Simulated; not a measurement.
# S6P2Zn2, PBE: a self-consistent calculation at fixed positions

Program: an electronic-structure code (development build), plane waves with its own PAW datasets. The cell is a known structure type with other elements put in, then strained and with its atoms displaced. It was generated, and needn't be a real material.

## Input

Lengths are in Å, energies in eV and positions fractional. Keys for the starting density, mixing and convergence are left out.

```yaml
crystal:
  lattice:
    - [-0.002999, 6.546831, -0.001386]
    - [3.768197, -3.276048, 4.290053]
    - [3.77064, 3.272596, -4.294839]
  atoms:
    - { symbol: S, position: [0.505209, 0.297136, 0.300122] }
    - { symbol: S, position: [0.507317, 0.699939, 0.685148] }
    - { symbol: P, position: [0.328677, 0.332862, 0.664402] }
    - { symbol: P, position: [0.654536, 0.648969, 0.337407] }
    - { symbol: Zn, position: [0.99214, 0.729954, 0.732562] }
    - { symbol: Zn, position: [0.994726, 0.264532, 0.270584] }
    - { symbol: S, position: [0.47455, 0.228597, 0.777383] }
    - { symbol: S, position: [0.971779, 0.207368, 0.769409] }
    - { symbol: S, position: [0.532641, 0.768453, 0.230339] }
    - { symbol: S, position: [0.004398, 0.774062, 0.222489] }
kpoints:
  mp_grid: { grid: [4, 3, 3], shift: [0.0, 0.5, 0.5] }
magnetization:
  spin_polarized: false
scf:
  occupations: { method: fermi_dirac }
  lower_state_search: "off"
hamiltonian:
  pseudopotentials: { kind: paw }
  xc: pbe
basis:
  ecutwfc: 420
```

## Result

- Free energy: -13559.2299 eV per cell, -1355.9230 eV per atom (its zero depends on the PAW datasets)
- Energy extrapolated to zero smearing: -13559.1660 eV per cell
- Valence electrons: 70
- k-points at the start of the run: 19
- Spin: not polarised

Electrons near each atom are the smooth valence density's integral over a sphere (radii in Å: S 1.32, P 1.39, Zn 1.40). The spheres may overlap, only waves up to 11 Å⁻¹ are summed, and the values aren't ionic charges.

| Atom | Electrons |
|---|---|
| S 1 | 5.70 |
| S 2 | 5.71 |
| P 3 | 6.11 |
| P 4 | 6.72 |
| Zn 5 | 10.67 |
| Zn 6 | 10.67 |
| S 7 | 5.51 |
| S 8 | 5.57 |
| S 9 | 5.66 |
| S 10 | 5.66 |

Long-wave Fourier components of the smooth valence density, as its integral over the cell times exp(-iG·r), in electrons:

| h k l | d, Å | Re | Im |
|---|---|---|---|
| 0 0 1 | 5.668 | -6.84 | -0.16 |
| 0 1 0 | 5.661 | -5.96 | -0.11 |
| 1 -1 1 | 5.207 | 8.32 | -0.56 |
| 1 0 0 | 5.204 | 8.24 | 1.91 |
| 1 -1 0 | 4.945 | 8.79 | -0.22 |
| 1 0 1 | 4.941 | 7.82 | 0.25 |
| 0 1 -1 | 4.292 | 9.62 | -0.44 |
| 0 1 1 | 3.769 | -4.41 | 0.31 |
| 2 -1 1 | 3.273 | 15.1 | 0.68 |
| 1 0 -1 | 3.242 | -2.16 | -0.35 |
| 1 -1 2 | 3.242 | -2.75 | -0.11 |
| 1 -2 1 | 3.240 | -3.10 | 0.06 |
| 1 1 0 | 3.238 | -2.03 | -0.16 |
| 1 -1 -1 | 3.055 | -13.9 | -0.93 |

This state isn't known to be the ground state.
